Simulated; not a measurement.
# O2S2La2Cu2, a composed functional: a self-consistent calculation at fixed positions

Program: an electronic-structure code (development build), plane waves with its own PAW datasets. The cell matches entry 1532334 of the Crystallography Open Database, at 1.044 times its volume per atom.

## Input

Lengths are in Å, energies in eV and positions fractional. Keys for the starting density, mixing and convergence are left out.

```yaml
crystal:
  lattice:
    - [4.053313, 0.0, 0.0]
    - [0.0, 4.053313, 0.0]
    - [0.0, 0.0, 8.639052]
  atoms:
    - { symbol: O, position: [0.25, 0.75, 0.0] }
    - { symbol: O, position: [0.75, 0.25, 0.0] }
    - { symbol: S, position: [0.25, 0.25, 0.661] }
    - { symbol: S, position: [0.75, 0.75, 0.339] }
    - { symbol: La, position: [0.25, 0.25, 0.1478] }
    - { symbol: La, position: [0.75, 0.75, 0.8522] }
    - { symbol: Cu, position: [0.25, 0.75, 0.5] }
    - { symbol: Cu, position: [0.75, 0.25, 0.5] }
kpoints:
  mp_grid: { grid: [5, 5, 2], shift: [0.5, 0.5, 0.0] }
magnetization:
  spin_polarized: false
scf:
  occupations: { method: fermi_dirac, width: 0.0129 }
  lower_state_search: "off"
hamiltonian:
  pseudopotentials: { kind: paw }
  xc: { exchange: r2scan, correlation: pbe }
basis:
  ecutwfc: 500
```

## Result

- Free energy: -28751.3566 eV per cell, -3593.9196 eV per atom (its zero depends on the PAW datasets)
- Energy extrapolated to zero smearing: -28751.3566 eV per cell
- Valence electrons: 84
- k-points at the start of the run: 12
- Spin: not polarised

Electrons near each atom are the smooth valence density's integral over a sphere (radii in Å: O 0.95, S 1.32, La 1.40, Cu 1.40). The spheres may overlap, only waves up to 11 Å⁻¹ are summed, and the values aren't ionic charges.

| Atom | Electrons |
|---|---|
| O 1 | 5.75 |
| O 2 | 5.75 |
| S 3 | 5.42 |
| S 4 | 5.42 |
| La 5 | 8.23 |
| La 6 | 8.23 |
| Cu 7 | 18.45 |
| Cu 8 | 18.45 |

Long-wave Fourier components of the smooth valence density, as its integral over the cell times exp(-iG·r), in electrons:

| h k l | d, Å | Re | Im |
|---|---|---|---|
| 0 0 1 | 8.639 | -19.3 | 0.00 |
| 0 0 2 | 4.319 | 36.7 | 0.00 |
| 0 1 1 | 3.670 | -2.53 | 0.00 |
| 0 1 -1 | 3.670 | 2.53 | 0.00 |
| 1 0 1 | 3.670 | -2.53 | 0.00 |
| 1 0 -1 | 3.670 | 2.53 | 0.00 |
| 0 1 2 | 2.956 | -12.1 | 0.00 |
| 0 1 -2 | 2.956 | 12.1 | 0.00 |
| 1 0 2 | 2.956 | -12.1 | 0.00 |
| 1 0 -2 | 2.956 | 12.1 | 0.00 |
| 0 0 3 | 2.880 | -21.9 | 0.00 |
| 1 1 0 | 2.866 | 25.3 | 0.00 |
| 1 -1 0 | 2.866 | -25.3 | 0.00 |
| 1 1 1 | 2.720 | -21.0 | 0.00 |

This state isn't known to be the ground state.
